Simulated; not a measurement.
# YCl6LiCs2, PBE: a self-consistent calculation at fixed positions

Program: an electronic-structure code (development build), plane waves with its own PAW datasets. The cell is strained, with displaced atoms. It was generated, and needn't be a real material.

## Input

Lengths are in Å, energies in eV and positions fractional. Keys for the starting density, mixing and convergence are left out.

```yaml
crystal:
  lattice:
    - [0.035756, 5.266643, 5.242734]
    - [5.311092, 0.003604, 5.274885]
    - [5.311719, 5.299421, 0.002977]
  atoms:
    - { symbol: "Y", position: [0.98422, 0.975349, 0.025555] }
    - { symbol: Cl, position: [0.757796, 0.257178, 0.259433] }
    - { symbol: Cl, position: [0.269862, 0.766151, 0.211974] }
    - { symbol: Cl, position: [0.229682, 0.769014, 0.72749] }
    - { symbol: Cl, position: [0.740364, 0.259179, 0.761564] }
    - { symbol: Cl, position: [0.256295, 0.22884, 0.762421] }
    - { symbol: Cl, position: [0.749622, 0.764921, 0.247354] }
    - { symbol: Li, position: [0.506124, 0.446457, 0.508691] }
    - { symbol: Cs, position: [0.227858, 0.264269, 0.25847] }
    - { symbol: Cs, position: [0.735335, 0.760477, 0.755124] }
kpoints:
  mp_grid: { grid: [3, 3, 3], shift: [0.5, 0.5, 0.5] }
magnetization:
  spin_polarized: false
scf:
  occupations: { method: fermi_dirac }
  lower_state_search: "off"
hamiltonian:
  pseudopotentials: { kind: paw }
  xc: pbe
basis:
  ecutwfc: 420
```

## Result

- Free energy: -21892.8552 eV per cell, -2189.2855 eV per atom (its zero depends on the PAW datasets)
- Energy extrapolated to zero smearing: -21892.8552 eV per cell
- Valence electrons: 74
- k-points at the start of the run: 14
- Spin: not polarised

Electrons near each atom are the smooth valence density's integral over a sphere (radii in Å: Y 1.40, Cl 1.28, Li 1.40, Cs 1.40). The spheres may overlap, only waves up to 11 Å⁻¹ are summed, and the values aren't ionic charges.

| Atom | Electrons |
|---|---|
| Y 1 | 8.94 |
| Cl 2 | 6.25 |
| Cl 3 | 6.26 |
| Cl 4 | 6.23 |
| Cl 5 | 6.24 |
| Cl 6 | 6.24 |
| Cl 7 | 6.32 |
| Li 8 | 2.57 |
| Cs 9 | 6.68 |
| Cs 10 | 6.68 |

Long-wave Fourier components of the smooth valence density, as its integral over the cell times exp(-iG·r), in electrons:

| h k l | d, Å | Re | Im |
|---|---|---|---|
| 1 1 1 | 6.110 | 5.47 | 0.15 |
| 0 0 1 | 6.105 | 7.23 | -1.01 |
| 0 1 0 | 6.104 | 8.20 | 0.42 |
| 1 0 0 | 6.055 | 6.18 | 0.98 |
| 0 1 1 | 5.293 | 9.62 | 2.47 |
| 1 0 1 | 5.281 | 9.51 | -1.85 |
| 1 1 0 | 5.257 | 9.30 | 0.52 |
| 1 1 2 | 3.752 | 8.26 | -1.85 |
| 1 2 1 | 3.743 | 7.43 | 1.94 |
| 0 1 -1 | 3.736 | 7.61 | 2.43 |
| 1 -1 0 | 3.726 | 7.57 | -1.39 |
| 1 0 -1 | 3.718 | 7.11 | 1.95 |
| 2 1 1 | 3.716 | 7.31 | 3.94 |
| 1 2 2 | 3.200 | 7.74 | -0.57 |

This state isn't known to be the ground state.
